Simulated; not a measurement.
# Mn2S4Cs4, PBE: a self-consistent calculation at fixed positions

Program: an electronic-structure code (development build), plane waves with its own PAW datasets. The cell is strained, with displaced atoms. It was generated, and needn't be a real material.

## Input

Lengths are in Å, energies in eV and positions fractional. Keys for the starting density, mixing and convergence are left out.

```yaml
crystal:
  lattice:
    - [-0.019234, 0.057759, 6.605874]
    - [7.812368, 0.00482, -0.022757]
    - [3.920177, 7.097323, -3.252266]
  atoms:
    - { symbol: Mn, position: [0.249035, 0.981308, 0.003814] }
    - { symbol: Mn, position: [0.749299, 0.98825, 0.006034] }
    - { symbol: S, position: [0.913608, 0.278398, 0.820345] }
    - { symbol: S, position: [0.098451, 0.726242, 0.192286] }
    - { symbol: S, position: [0.602001, 0.071017, 0.195631] }
    - { symbol: S, position: [0.403738, 0.925081, 0.801995] }
    - { symbol: Cs, position: [0.14068, 0.187663, 0.300017] }
    - { symbol: Cs, position: [0.843529, 0.814958, 0.695703] }
    - { symbol: Cs, position: [0.33473, 0.490153, 0.697056] }
    - { symbol: Cs, position: [0.637259, 0.507116, 0.294607] }
kpoints:
  mp_grid: { grid: [3, 3, 3], shift: [0.0, 0.0, 0.0] }
magnetization:
  spin_polarized: false
scf:
  occupations: { method: fermi_dirac }
  lower_state_search: "off"
hamiltonian:
  pseudopotentials: { kind: paw }
  xc: pbe
total_charge: -1
basis:
  ecutwfc: 420
```

## Result

- Free energy: -34087.4220 eV per cell, -3408.7422 eV per atom (its zero depends on the PAW datasets)
- Energy extrapolated to zero smearing: -34087.1449 eV per cell
- Valence electrons: 91
- k-points at the start of the run: 14
- Spin: not polarised

Electrons near each atom are the smooth valence density's integral over a sphere (radii in Å: Mn 1.40, S 1.32, Cs 1.40). The spheres may overlap, only waves up to 11 Å⁻¹ are summed, and the values aren't ionic charges.

| Atom | Electrons |
|---|---|
| Mn 1 | 14.13 |
| Mn 2 | 14.12 |
| S 3 | 5.21 |
| S 4 | 5.26 |
| S 5 | 5.23 |
| S 6 | 5.24 |
| Cs 7 | 6.71 |
| Cs 8 | 6.71 |
| Cs 9 | 6.70 |
| Cs 10 | 6.70 |

Long-wave Fourier components of the smooth valence density, as its integral over the cell times exp(-iG·r), in electrons:

| h k l | d, Å | Re | Im |
|---|---|---|---|
| 0 0 1 | 7.123 | 26.8 | -1.16 |
| 0 1 1 | 6.854 | 26.2 | 1.35 |
| 0 1 0 | 6.846 | 26.9 | 2.60 |
| 1 0 0 | 6.033 | 0.48 | -0.42 |
| 1 0 -1 | 5.953 | -0.39 | -0.03 |
| 1 -1 -1 | 5.059 | -1.12 | 0.36 |
| 1 1 0 | 5.029 | 0.26 | 0.22 |
| 1 -1 0 | 4.149 | 1.36 | 1.47 |
| 1 1 1 | 4.136 | -1.20 | -2.16 |
| 1 -1 -2 | 4.100 | -2.55 | -0.23 |
| 1 1 -1 | 4.081 | 2.37 | 0.89 |
| 0 1 2 | 4.060 | 32.5 | 0.50 |
| 0 1 -1 | 4.056 | 31.1 | 2.71 |
| 0 2 1 | 3.906 | 6.07 | 3.88 |

This state isn't known to be the ground state.
